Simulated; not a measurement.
# Ge2H2, r2SCAN: a self-consistent calculation at fixed positions

Program: an electronic-structure code (development build), plane waves with its own PAW datasets. The cell is a known structure type with other elements put in, then strained and with its atoms displaced. It was generated, and needn't be a real material.

## Input

Lengths are in Å, energies in eV and positions fractional. Keys for the starting density, mixing and convergence are left out.

```yaml
crystal:
  lattice:
    - [3.997987, -0.006826, -0.009204]
    - [-2.004905, 3.447581, 0.006305]
    - [-0.012977, 0.002773, 5.628108]
  atoms:
    - { symbol: Ge, position: [0.293924, 0.653139, 0.054227] }
    - { symbol: Ge, position: [0.634337, 0.302318, 0.932055] }
    - { symbol: H, position: [0.31177, 0.625689, 0.340535] }
    - { symbol: H, position: [0.627459, 0.293231, 0.632185] }
kpoints:
  mp_grid: { grid: [5, 5, 3], shift: [0.0, 0.5, 0.0] }
magnetization:
  spin_polarized: false
scf:
  occupations: { method: gaussian, width: 0.0159 }
  lower_state_search: "off"
hamiltonian:
  pseudopotentials: { kind: paw }
  xc: r2scan
basis:
  ecutwfc: 500
```

## Result

- Free energy: -8637.0544 eV per cell, -2159.2636 eV per atom (its zero depends on the PAW datasets)
- Energy extrapolated to zero smearing: -8637.0544 eV per cell
- Valence electrons: 30
- k-points at the start of the run: 38
- Spin: not polarised

Electrons near each atom are the smooth valence density's integral over a sphere (radii in Å: Ge 1.40, H 0.66). The spheres may overlap, only waves up to 11 Å⁻¹ are summed, and the values aren't ionic charges.

| Atom | Electrons |
|---|---|
| Ge 1 | 13.19 |
| Ge 2 | 13.14 |
| H 3 | 0.64 |
| H 4 | 0.61 |

Long-wave Fourier components of the smooth valence density, as its integral over the cell times exp(-iG·r), in electrons:

| h k l | d, Å | Re | Im |
|---|---|---|---|
| 0 0 1 | 5.628 | 21.7 | 0.90 |
| 1 -1 0 | 3.463 | -12.4 | -0.95 |
| 1 0 0 | 3.453 | -10.6 | -2.40 |
| 0 1 0 | 3.444 | -10.1 | -1.50 |
| 1 -1 -1 | 2.955 | -16.6 | -0.59 |
| 1 0 -1 | 2.948 | -0.91 | -0.27 |
| 1 -1 1 | 2.943 | -2.77 | -0.49 |
| 0 1 1 | 2.939 | -0.37 | 0.14 |
| 1 0 1 | 2.938 | -14.8 | -4.06 |
| 0 1 -1 | 2.936 | -14.9 | -1.49 |
| 0 0 2 | 2.814 | 13.1 | 1.09 |
| 1 -1 -2 | 2.189 | -14.4 | -0.23 |
| 1 0 -2 | 2.185 | 3.44 | 0.56 |
| 0 1 2 | 2.180 | 3.87 | 0.77 |

This state isn't known to be the ground state.
